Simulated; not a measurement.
# Sr2F4Y2As2, r2SCAN: a self-consistent calculation at fixed positions

Program: an electronic-structure code (development build), plane waves with its own PAW datasets. The cell is a stack of two films. It was generated, and needn't be a real material.

## Input

Lengths are in Å, energies in eV and positions fractional. Keys for the starting density, mixing and convergence are left out.

```yaml
crystal:
  lattice:
    - [4.22621, 0.057109, 0.097905]
    - [0.068926, 4.986364, 0.031395]
    - [0.242244, 0.064362, 10.30511]
  atoms:
    - { symbol: Sr, position: [0.938625, 0.355753, 0.114652] }
    - { symbol: Sr, position: [0.401946, 0.810011, 0.347313] }
    - { symbol: F, position: [0.508602, 0.611303, 0.121947] }
    - { symbol: F, position: [0.021556, 0.147329, 0.370187] }
    - { symbol: F, position: [0.50747, 0.14774, 0.128862] }
    - { symbol: F, position: [0.981026, 0.591526, 0.35794] }
    - { symbol: "Y", position: [0.119074, 0.715627, 0.609011] }
    - { symbol: "Y", position: [0.674978, 0.160459, 0.817566] }
    - { symbol: As, position: [0.627978, 0.203957, 0.593181] }
    - { symbol: As, position: [0.196878, 0.714285, 0.839524] }
kpoints:
  mp_grid: { grid: [4, 4, 2], shift: [0.0, 0.0, 0.0] }
magnetization:
  spin_polarized: false
scf:
  occupations: { method: fermi_dirac }
  lower_state_search: "off"
hamiltonian:
  pseudopotentials: { kind: paw }
  xc: r2scan
basis:
  ecutwfc: 500
```

## Result

- Free energy: -27809.0764 eV per cell, -2780.9076 eV per atom (its zero depends on the PAW datasets)
- Energy extrapolated to zero smearing: -27809.0709 eV per cell
- Valence electrons: 100
- k-points at the start of the run: 20
- Spin: not polarised

Electrons near each atom are the smooth valence density's integral over a sphere (radii in Å: Sr 1.40, F 0.96, Y 1.40, As 1.40). The spheres may overlap, only waves up to 11 Å⁻¹ are summed, and the values aren't ionic charges.

| Atom | Electrons |
|---|---|
| Sr 1 | 8.18 |
| Sr 2 | 8.18 |
| F 3 | 6.75 |
| F 4 | 6.71 |
| F 5 | 6.76 |
| F 6 | 6.77 |
| Y 7 | 8.92 |
| Y 8 | 9.00 |
| As 9 | 14.29 |
| As 10 | 14.26 |

Long-wave Fourier components of the smooth valence density, as its integral over the cell times exp(-iG·r), in electrons:

| h k l | d, Å | Re | Im |
|---|---|---|---|
| 0 0 1 | 10.296 | -5.70 | 2.09 |
| 0 0 2 | 5.148 | -7.87 | -2.71 |
| 0 1 0 | 4.985 | -0.98 | -0.44 |
| 0 1 1 | 4.507 | -9.21 | 6.69 |
| 0 1 -1 | 4.466 | -3.45 | -3.20 |
| 1 0 0 | 4.222 | -1.97 | -2.06 |
| 1 0 1 | 3.971 | -4.80 | -3.79 |
| 1 0 -1 | 3.844 | -7.27 | -1.80 |
| 0 1 2 | 3.602 | -19.5 | -2.90 |
| 0 1 -2 | 3.561 | 17.8 | -10.2 |
| 0 0 3 | 3.432 | -7.96 | -5.45 |
| 1 0 2 | 3.341 | 12.9 | 22.9 |
| 1 1 0 | 3.265 | 18.6 | 13.4 |
| 1 0 -2 | 3.193 | -15.2 | -14.1 |

This state isn't known to be the ground state.
